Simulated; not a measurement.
# Nd2Co2Si4, LDA +U: a self-consistent calculation at fixed positions

Program: an electronic-structure code (development build), plane waves with its own PAW datasets. The cell is a known structure type with other elements put in, then strained and with its atoms displaced. It was generated, and needn't be a real material.

## Input

Lengths are in Å, energies in eV and positions fractional. Keys for the starting density, mixing and convergence are left out.

```yaml
crystal:
  lattice:
    - [4.035794, 0.085024, -0.036851]
    - [1.841058, -8.594046, -0.146688]
    - [0.036147, -0.06049, -4.053288]
  atoms:
    - { symbol: Nd, position: [0.127604, 0.788692, 0.788104] }
    - { symbol: Nd, position: [0.882695, 0.225851, 0.319328] }
    - { symbol: Co, position: [0.805468, 0.496825, 0.780859] }
    - { symbol: Co, position: [0.233111, 0.516174, 0.208874] }
    - { symbol: Si, position: [0.423819, 0.062139, 0.766379] }
    - { symbol: Si, position: [0.572399, 0.940254, 0.219821] }
    - { symbol: Si, position: [0.343557, 0.358478, 0.751409] }
    - { symbol: Si, position: [0.715148, 0.662167, 0.243162] }
kpoints:
  mp_grid: { grid: [5, 2, 5], shift: [0.5, 0.0, 0.5] }
magnetization:
  spin_polarized: false
scf:
  occupations: { method: gaussian, width: 0.0146 }
hamiltonian:
  pseudopotentials: { kind: paw }
  xc: lda
  hubbard:
    projectors: all-electron-ortho-atomic
    sites:
      - { species: Co, l: d, u_eff: 1.83 }
      - { species: Nd, l: f, u_eff: 3.14 }
basis:
  ecutwfc: 420
```

## Result

- Free energy: -26842.0659 eV per cell, -3355.2582 eV per atom (its zero depends on the PAW datasets)
- Energy extrapolated to zero smearing: -26842.0650 eV per cell
- Valence electrons: 78
- k-points at the start of the run: 26
- Spin: not polarised

Electrons near each atom are the smooth valence density's integral over a sphere (radii in Å: Nd 1.40, Co 1.39, Si 1.40). The spheres may overlap, only waves up to 11 Å⁻¹ are summed, and the values aren't ionic charges.

| Atom | Electrons |
|---|---|
| Nd 1 | 11.63 |
| Nd 2 | 11.62 |
| Co 3 | 16.88 |
| Co 4 | 16.90 |
| Si 5 | 3.63 |
| Si 6 | 3.67 |
| Si 7 | 3.60 |
| Si 8 | 3.65 |

Eigenvalues of the Hubbard occupation matrices (for one spin):

- Nd 1 4f: 0.01 0.01 0.02 0.02 0.02 0.64 0.97
- Nd 2 4f: 0.01 0.01 0.01 0.02 0.02 0.67 0.96
- Co 3 3d: 0.68 0.78 0.82 0.84 0.89
- Co 4 3d: 0.67 0.77 0.82 0.85 0.89

Long-wave Fourier components of the smooth valence density, as its integral over the cell times exp(-iG·r), in electrons:

| h k l | d, Å | Re | Im |
|---|---|---|---|
| 0 1 0 | 8.628 | -25.3 | 1.33 |
| 0 2 0 | 4.314 | 13.4 | -0.62 |
| 0 0 1 | 4.051 | 5.54 | 0.83 |
| 1 0 0 | 3.964 | 14.0 | -0.94 |
| 1 1 0 | 3.891 | 3.85 | 0.13 |
| 0 1 1 | 3.711 | -15.2 | 6.20 |
| 0 1 -1 | 3.625 | 3.41 | 5.36 |
| 1 -1 0 | 3.369 | -14.9 | 0.11 |
| 1 2 0 | 3.239 | -2.90 | -0.72 |
| 0 2 1 | 2.999 | -1.10 | 1.76 |
| 0 2 -1 | 2.909 | 14.9 | 0.25 |
| 0 3 0 | 2.876 | -28.2 | 3.52 |
| 1 0 1 | 2.850 | -12.7 | -1.01 |
| 1 1 1 | 2.842 | 13.7 | 0.62 |

This state isn't known to be the ground state.
